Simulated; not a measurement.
# S2Tl4, r2SCAN: a self-consistent calculation at fixed positions

Program: an electronic-structure code (development build), plane waves with its own PAW datasets. The cell matches entry 1537310 of the Crystallography Open Database, at 1.026 times its volume per atom.

## Input

Lengths are in Å, energies in eV and positions fractional. Keys for the starting density, mixing and convergence are left out.

```yaml
crystal:
  lattice:
    - [6.222833, 0.0, 0.0]
    - [-3.111417, 5.389135, 0.0]
    - [0.0, 0.0, 8.129017]
  atoms:
    - { symbol: S, position: [0.3333, 0.6667, 0.25] }
    - { symbol: S, position: [0.6666, 0.3333, 0.75] }
    - { symbol: Tl, position: [0.0, 0.0, 0.0] }
    - { symbol: Tl, position: [0.0, 0.0, 0.5] }
    - { symbol: Tl, position: [0.6667, 0.3333, 0.25] }
    - { symbol: Tl, position: [0.3334, 0.6667, 0.75] }
kpoints:
  mp_grid: { grid: [4, 4, 3], shift: [0.0, 0.0, 0.5] }
magnetization:
  spin_polarized: false
scf:
  occupations: { method: fermi_dirac }
  lower_state_search: "off"
hamiltonian:
  pseudopotentials: { kind: paw }
  xc: r2scan
basis:
  ecutwfc: 500
```

## Result

- Free energy: -47644.7154 eV per cell, -7940.7859 eV per atom (its zero depends on the PAW datasets)
- Energy extrapolated to zero smearing: -47644.7110 eV per cell
- Valence electrons: 64
- k-points at the start of the run: 14
- Spin: not polarised

Electrons near each atom are the smooth valence density's integral over a sphere (radii in Å: S 1.32, Tl 1.40). The spheres may overlap, only waves up to 11 Å⁻¹ are summed, and the values aren't ionic charges.

| Atom | Electrons |
|---|---|
| S 1 | 4.98 |
| S 2 | 4.98 |
| Tl 3 | 11.07 |
| Tl 4 | 11.07 |
| Tl 5 | 11.08 |
| Tl 6 | 11.08 |

Long-wave Fourier components of the smooth valence density, as its integral over the cell times exp(-iG·r), in electrons:

| h k l | d, Å | Re | Im |
|---|---|---|---|
| 0 1 0 | 5.389 | 5.23 | 0.00 |
| 1 0 0 | 5.389 | 5.23 | 0.00 |
| 1 -1 0 | 5.389 | 5.23 | 0.00 |
| 0 1 1 | 4.492 | -8.77 | 0.00 |
| 0 1 -1 | 4.492 | 8.77 | 0.00 |
| 1 0 1 | 4.492 | 8.77 | -0.01 |
| 1 0 -1 | 4.492 | -8.77 | 0.01 |
| 1 -1 1 | 4.492 | -8.77 | 0.01 |
| 1 -1 -1 | 4.492 | 8.77 | -0.01 |
| 0 0 2 | 4.064 | -7.95 | 0.00 |
| 0 1 2 | 3.245 | 25.3 | 0.00 |
| 0 1 -2 | 3.245 | 25.3 | 0.00 |
| 1 0 2 | 3.245 | 25.3 | 0.00 |
| 1 0 -2 | 3.245 | 25.3 | 0.00 |

This state isn't known to be the ground state.
